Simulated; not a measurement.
# SrZrO3, a composed functional: a self-consistent calculation at fixed positions

Program: an electronic-structure code (development build), plane waves with its own PAW datasets. The cell matches entry 1010901 of the Crystallography Open Database, at 1.022 times its volume per atom.

## Input

Lengths are in Å, energies in eV and positions fractional. Keys for the starting density, mixing and convergence are left out.

```yaml
crystal:
  lattice:
    - [4.124241, 0.0, 0.0]
    - [0.0, 4.124241, 0.0]
    - [0.0, 0.0, 4.124241]
  atoms:
    - { symbol: Sr, position: [0.0, 0.0, 0.0] }
    - { symbol: Zr, position: [0.5, 0.5, 0.5] }
    - { symbol: O, position: [0.0, 0.0, 0.5] }
    - { symbol: O, position: [0.5, 0.0, 0.0] }
    - { symbol: O, position: [0.0, 0.5, 0.0] }
kpoints:
  mp_grid: { grid: [3, 3, 3], shift: [0, 0, 0] }
magnetization:
  spin_polarized: false
scf:
  occupations: { method: fermi_dirac }
hamiltonian:
  pseudopotentials: { kind: paw }
  xc:
    exchange: pbe
    correlation: pbe
    exx: { coeff: 0.141, omega: 0.212 }
basis:
  ecutwfc: 420
```

## Result

The hybrid ran on the mesh above. Its free energy and density were then corrected to a 5×5×5 mesh, by adding the change that a PBE run showed between the two meshes.

- Free energy: -9427.1559 eV per cell, -1885.4312 eV per atom (its zero depends on the PAW datasets)
- Valence electrons: 40
- k-points at the start of the run: 4
- Spin: not polarised

Electrons near each atom are the smooth valence density's integral over a sphere (radii in Å: Sr 1.40, Zr 1.40, O 0.95). The spheres may overlap, only waves up to 11 Å⁻¹ are summed, and the values aren't ionic charges.

| Atom | Electrons |
|---|---|
| Sr 1 | 9.36 |
| Zr 2 | 9.29 |
| O 3 | 5.64 |
| O 4 | 5.64 |
| O 5 | 5.64 |

Long-wave Fourier components of the smooth valence density, as its integral over the cell times exp(-iG·r), in electrons:

| h k l | d, Å | Re | Im |
|---|---|---|---|
| 0 0 1 | 4.124 | 4.26 | 0.00 |
| 0 1 0 | 4.124 | 4.26 | 0.00 |
| 1 0 0 | 4.124 | 4.26 | 0.00 |
| 0 1 1 | 2.916 | 5.74 | 0.00 |
| 0 1 -1 | 2.916 | 5.74 | 0.00 |
| 1 0 1 | 2.916 | 5.74 | 0.00 |
| 1 0 -1 | 2.916 | 5.74 | 0.00 |
| 1 1 0 | 2.916 | 5.74 | 0.00 |
| 1 -1 0 | 2.916 | 5.74 | 0.00 |
| 1 1 1 | 2.381 | -12.0 | 0.00 |
| 1 1 -1 | 2.381 | -12.0 | 0.00 |
| 1 -1 1 | 2.381 | -12.0 | 0.00 |
| 1 -1 -1 | 2.381 | -12.0 | 0.00 |
| 0 0 2 | 2.062 | 15.4 | 0.00 |

This state isn't known to be the ground state.
